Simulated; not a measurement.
# P, r2SCAN: a self-consistent calculation at fixed positions

Program: an electronic-structure code (development build), plane waves with its own PAW datasets. The system is an isolated atom, molecule or cluster in a periodic box.

## Input

Lengths are in Å, energies in eV and positions fractional. Keys for the starting density, mixing and convergence are left out.

```yaml
crystal:
  lattice:
    - [10.908985, 0.0, 0.0]
    - [0.0, 11.243312, 0.0]
    - [0.0, 0.0, 11.368751]
  atoms:
    - { symbol: P, position: [0.5, 0.5, 0.5], spin: 3.0 }
kpoints:
  mp_grid: { grid: [1, 1, 1], shift: [0.0, 0.0, 0.0] }
magnetization:
  spin_polarized: true
scf:
  occupations: { method: fermi_dirac }
hamiltonian:
  pseudopotentials: { kind: paw }
  xc: r2scan
basis:
  ecutwfc: 500
```

## Result

- Free energy: -755.7790 eV per cell, -755.7790 eV per atom (its zero depends on the PAW datasets)
- Energy extrapolated to zero smearing: -755.7790 eV per cell
- Valence electrons: 5
- k-points at the start of the run: 1
- Spin: collinear
- Total spin moment of the cell: about 3.0 μB

Electrons near each atom are the smooth valence density's integral over a sphere (radii in Å: P 1.39). The spheres may overlap, only waves up to 11 Å⁻¹ are summed, and the values aren't ionic charges. The spin moments are the program's own, from other spheres that don't overlap.

| Atom | Electrons | Spin moment, μB |
|---|---|---|
| P 1 | 3.74 | 3.00 |

Long-wave Fourier components of the smooth valence density, as its integral over the cell times exp(-iG·r), in electrons:

| h k l | d, Å | Re | Im |
|---|---|---|---|
| 0 0 1 | 11.369 | -4.62 | 0.00 |
| 0 1 0 | 11.243 | -4.62 | 0.00 |
| 1 0 0 | 10.909 | -4.59 | 0.00 |
| 0 1 1 | 7.994 | 4.27 | 0.00 |
| 0 1 -1 | 7.994 | 4.27 | 0.00 |
| 1 0 1 | 7.871 | 4.25 | 0.00 |
| 1 0 -1 | 7.871 | 4.25 | 0.00 |
| 1 1 0 | 7.829 | 4.24 | 0.00 |
| 1 -1 0 | 7.829 | 4.24 | 0.00 |
| 1 1 1 | 6.448 | -3.93 | 0.00 |
| 1 1 -1 | 6.448 | -3.93 | 0.00 |
| 1 -1 1 | 6.448 | -3.93 | 0.00 |
| 1 -1 -1 | 6.448 | -3.93 | 0.00 |
| 0 0 2 | 5.684 | 3.67 | 0.00 |

This state isn't known to be the ground state.
